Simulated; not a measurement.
# Br9Cu4Ag2, PBE: a self-consistent calculation at fixed positions

Program: an electronic-structure code (development build), plane waves with its own PAW datasets. The cell is a crystal's, with a point defect. It was generated, and needn't be a real material.

## Input

Lengths are in Å, energies in eV and positions fractional. Keys for the starting density, mixing and convergence are left out.

```yaml
crystal:
  lattice:
    - [0.023508, 6.627988, -0.018913]
    - [7.568768, -3.286168, 0.129888]
    - [0.637282, 0.024049, -7.485363]
  atoms:
    - { symbol: Br, position: [0.476258, 0.181142, 0.604716] }
    - { symbol: Br, position: [0.283655, 0.79343, 0.933196] }
    - { symbol: Br, position: [0.706898, 0.174954, 0.100243] }
    - { symbol: Cu, position: [0.333532, 0.207992, 0.924022] }
    - { symbol: Cu, position: [0.142008, 0.77824, 0.593939] }
    - { symbol: Cu, position: [0.663889, 0.796696, 0.036465] }
    - { symbol: Cu, position: [0.871164, 0.204207, 0.461824] }
    - { symbol: Ag, position: [0.515865, 0.505452, 0.472937] }
    - { symbol: Ag, position: [0.012106, 0.500525, 0.006769] }
    - { symbol: Br, position: [0.134932, 0.410864, 0.69293] }
    - { symbol: Br, position: [0.666144, 0.542665, 0.820333] }
    - { symbol: Br, position: [0.840652, 0.529752, 0.314389] }
    - { symbol: Br, position: [0.316442, 0.426314, 0.180317] }
    - { symbol: Br, position: [0.097778, 0.011226, 0.250276] }
    - { symbol: Br, position: [0.911871, 0.004601, 0.762777] }
kpoints:
  mp_grid: { grid: [3, 3, 3], shift: [0.0, 0.0, 0.5] }
magnetization:
  spin_polarized: false
scf:
  occupations: { method: fermi_dirac }
  lower_state_search: "off"
hamiltonian:
  pseudopotentials: { kind: paw }
  xc: pbe
basis:
  ecutwfc: 420
```

## Result

- Free energy: -66729.2557 eV per cell, -4448.6170 eV per atom (its zero depends on the PAW datasets)
- Energy extrapolated to zero smearing: -66729.0191 eV per cell
- Valence electrons: 177
- k-points at the start of the run: 14
- Spin: not polarised

Electrons near each atom are the smooth valence density's integral over a sphere (radii in Å: Br 1.40, Cu 1.40, Ag 1.40). The spheres may overlap, only waves up to 11 Å⁻¹ are summed, and the values aren't ionic charges.

| Atom | Electrons |
|---|---|
| Br 1 | 6.07 |
| Br 2 | 6.13 |
| Br 3 | 5.99 |
| Cu 4 | 17.98 |
| Cu 5 | 17.82 |
| Cu 6 | 17.94 |
| Cu 7 | 17.94 |
| Ag 8 | 18.06 |
| Ag 9 | 18.10 |
| Br 10 | 6.06 |
| Br 11 | 6.01 |
| Br 12 | 6.14 |
| Br 13 | 6.10 |
| Br 14 | 5.95 |
| Br 15 | 5.99 |

Long-wave Fourier components of the smooth valence density, as its integral over the cell times exp(-iG·r), in electrons:

| h k l | d, Å | Re | Im |
|---|---|---|---|
| 0 1 0 | 7.563 | -20.2 | -8.02 |
| 0 0 1 | 7.494 | 8.11 | 8.89 |
| 1 0 0 | 6.086 | 8.15 | -1.63 |
| 1 -1 0 | 6.056 | 6.10 | -1.95 |
| 0 1 1 | 5.517 | -1.27 | 13.4 |
| 0 1 -1 | 5.149 | 6.50 | 1.88 |
| 1 0 1 | 4.803 | 12.9 | -1.95 |
| 1 -1 -1 | 4.762 | -9.65 | 7.34 |
| 1 -1 1 | 4.660 | 18.8 | 1.80 |
| 1 0 -1 | 4.649 | -25.8 | -3.60 |
| 1 1 0 | 4.026 | 2.78 | 2.05 |
| 1 -2 0 | 4.000 | -3.14 | 4.66 |
| 0 2 0 | 3.782 | -15.1 | -5.20 |
| 0 0 2 | 3.747 | 57.3 | -1.55 |

This state isn't known to be the ground state.
